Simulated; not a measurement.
# Sc12Sb4Fe2, PBE: a self-consistent calculation at fixed positions

Program: an electronic-structure code (development build), plane waves with its own PAW datasets. The cell is strained, with displaced atoms. It was generated, and needn't be a real material.

## Input

Lengths are in Å, energies in eV and positions fractional. Keys for the starting density, mixing and convergence are left out.

```yaml
crystal:
  lattice:
    - [3.506824, 6.686155, -0.013022]
    - [-3.984689, 6.954248, 4.029075]
    - [0.020489, -0.027434, 8.123677]
  atoms:
    - { symbol: Sc, position: [0.231722, 0.768658, 0.125164] }
    - { symbol: Sc, position: [0.23605, 0.764253, 0.621635] }
    - { symbol: Sc, position: [0.770045, 0.998883, 0.001251] }
    - { symbol: Sc, position: [0.762309, 0.003529, 0.496795] }
    - { symbol: Sc, position: [0.005216, 0.222775, 0.381708] }
    - { symbol: Sc, position: [0.997428, 0.236709, 0.885613] }
    - { symbol: Sb, position: [0.335485, 0.33664, 0.3345] }
    - { symbol: Sb, position: [0.342967, 0.334007, 0.832617] }
    - { symbol: Sb, position: [0.663808, 0.672064, 0.172634] }
    - { symbol: Sb, position: [0.677678, 0.664719, 0.672617] }
    - { symbol: Sc, position: [0.612903, 0.383826, 0.051665] }
    - { symbol: Sc, position: [0.616955, 0.391442, 0.556333] }
    - { symbol: Sc, position: [0.393377, 0.00364, 0.244099] }
    - { symbol: Sc, position: [0.390865, 0.005951, 0.74665] }
    - { symbol: Sc, position: [0.991357, 0.609848, 0.447672] }
    - { symbol: Sc, position: [0.00089, 0.607978, 0.945469] }
    - { symbol: Fe, position: [0.001016, 0.99368, 0.256373] }
    - { symbol: Fe, position: [0.995618, 0.002024, 0.744825] }
kpoints:
  mp_grid: { grid: [3, 3, 3], shift: [0.5, 0.5, 0.5] }
magnetization:
  spin_polarized: false
scf:
  occupations: { method: fermi_dirac }
  lower_state_search: "off"
hamiltonian:
  pseudopotentials: { kind: paw }
  xc: pbe
basis:
  ecutwfc: 420
```

## Result

- Free energy: -60538.5674 eV per cell, -3363.2537 eV per atom (its zero depends on the PAW datasets)
- Energy extrapolated to zero smearing: -60538.2482 eV per cell
- Valence electrons: 224
- k-points at the start of the run: 14
- Spin: not polarised

Electrons near each atom are the smooth valence density's integral over a sphere (radii in Å: Sc 1.40, Sb 1.40, Fe 1.40). The spheres may overlap, only waves up to 11 Å⁻¹ are summed, and the values aren't ionic charges.

| Atom | Electrons |
|---|---|
| Sc 1 | 9.57 |
| Sc 2 | 9.57 |
| Sc 3 | 9.59 |
| Sc 4 | 9.60 |
| Sc 5 | 9.54 |
| Sc 6 | 9.52 |
| Sb 7 | 13.26 |
| Sb 8 | 13.27 |
| Sb 9 | 13.26 |
| Sb 10 | 13.28 |
| Sc 11 | 9.42 |
| Sc 12 | 9.42 |
| Sc 13 | 9.41 |
| Sc 14 | 9.39 |
| Sc 15 | 9.42 |
| Sc 16 | 9.41 |
| Fe 17 | 15.68 |
| Fe 18 | 15.62 |

Long-wave Fourier components of the smooth valence density, as its integral over the cell times exp(-iG·r), in electrons:

| h k l | d, Å | Re | Im |
|---|---|---|---|
| 0 0 1 | 6.990 | -1.01 | -0.12 |
| 0 1 1 | 6.944 | 0.64 | -2.27 |
| 1 1 0 | 6.813 | 16.1 | 1.74 |
| 0 1 0 | 6.774 | 16.8 | -0.25 |
| 1 0 0 | 6.368 | 16.1 | 2.08 |
| 1 0 -1 | 5.529 | -0.02 | -0.33 |
| 1 1 1 | 5.513 | -0.59 | 0.17 |
| 1 1 -1 | 4.423 | -0.52 | 0.67 |
| 1 2 1 | 4.391 | -0.60 | -1.10 |
| 1 0 1 | 4.169 | -2.36 | -0.15 |
| 1 -1 -1 | 4.156 | -2.70 | 1.14 |
| 0 1 2 | 4.062 | 17.3 | -4.03 |
| 1 2 0 | 4.016 | 37.5 | -8.27 |
| 0 1 -1 | 3.960 | -1.89 | 1.11 |

This state isn't known to be the ground state.
